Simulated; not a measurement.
# Sn2P2N6H2, PBE: a self-consistent calculation at fixed positions

Program: an electronic-structure code (development build), plane waves with its own PAW datasets. The cell is a known structure type with other elements put in, at an estimated volume. It was generated, and needn't be a real material.

## Input

Lengths are in Å, energies in eV and positions fractional. Keys for the starting density, mixing and convergence are left out.

```yaml
crystal:
  lattice:
    - [4.78671, 0.0, 4.117139]
    - [3.626848, -6.328698, 0.0]
    - [2.466987, 0.0, -4.117139]
  atoms:
    - { symbol: Sn, position: [0.75608, 0.27076, 0.82781] }
    - { symbol: Sn, position: [0.02684, 0.72924, 0.59857] }
    - { symbol: P, position: [0.36444, 0.27832, 0.25664] }
    - { symbol: P, position: [0.64276, 0.72168, 0.03496] }
    - { symbol: "N", position: [0.5957, 0.1586, 0.1785] }
    - { symbol: "N", position: [0.7543, 0.8414, 0.8371] }
    - { symbol: "N", position: [0.1453, 0.4368, 0.9722] }
    - { symbol: "N", position: [0.5821, 0.5632, 0.909] }
    - { symbol: "N", position: [0.4087, 0.3864, 0.4878] }
    - { symbol: "N", position: [0.7951, 0.6136, 0.3742] }
    - { symbol: H, position: [0.266069, 0.142695, 0.379475] }
    - { symbol: H, position: [0.408764, 0.857305, 0.02217] }
kpoints:
  mp_grid: { grid: [3, 3, 4], shift: [0.5, 0.0, 0.0] }
magnetization:
  spin_polarized: false
scf:
  occupations: { method: methfessel_paxton, width: 0.0665 }
  lower_state_search: "off"
hamiltonian:
  pseudopotentials: { kind: paw }
  xc: pbe
basis:
  ecutwfc: 420
```

## Result

- Free energy: -15885.5327 eV per cell, -1323.7944 eV per atom (its zero depends on the PAW datasets)
- Energy extrapolated to zero smearing: -15885.5338 eV per cell
- Valence electrons: 70
- k-points at the start of the run: 19
- Spin: not polarised

Electrons near each atom are the smooth valence density's integral over a sphere (radii in Å: Sn 1.40, P 1.39, N 1.02, H 0.66). The spheres may overlap, only waves up to 11 Å⁻¹ are summed, and the values aren't ionic charges.

| Atom | Electrons |
|---|---|
| Sn 1 | 12.10 |
| Sn 2 | 12.10 |
| P 3 | 7.87 |
| P 4 | 7.87 |
| N 5 | 4.93 |
| N 6 | 4.93 |
| N 7 | 4.93 |
| N 8 | 4.93 |
| N 9 | 4.95 |
| N 10 | 4.95 |
| H 11 | 0.76 |
| H 12 | 0.76 |

Long-wave Fourier components of the smooth valence density, as its integral over the cell times exp(-iG·r), in electrons:

| h k l | d, Å | Re | Im |
|---|---|---|---|
| 0 1 0 | 6.329 | -13.9 | 0.00 |
| 1 0 0 | 5.584 | -1.05 | 15.9 |
| 1 1 0 | 5.584 | -1.06 | 15.9 |
| 0 0 1 | 4.431 | 3.88 | 10.5 |
| 0 1 1 | 4.431 | -3.88 | -10.5 |
| 1 2 0 | 3.492 | -0.28 | -9.93 |
| 1 -1 0 | 3.492 | -0.28 | -9.93 |
| 1 1 -1 | 3.451 | 2.49 | -20.4 |
| 1 -1 -1 | 3.451 | -2.49 | 20.4 |
| 0 2 0 | 3.164 | -17.0 | 0.00 |
| 0 1 -1 | 3.149 | 3.99 | -5.38 |
| 0 2 1 | 3.149 | -3.99 | -5.37 |
| 2 1 0 | 3.111 | 3.18 | 11.8 |
| 1 0 1 | 3.057 | -14.7 | 14.8 |

This state isn't known to be the ground state.
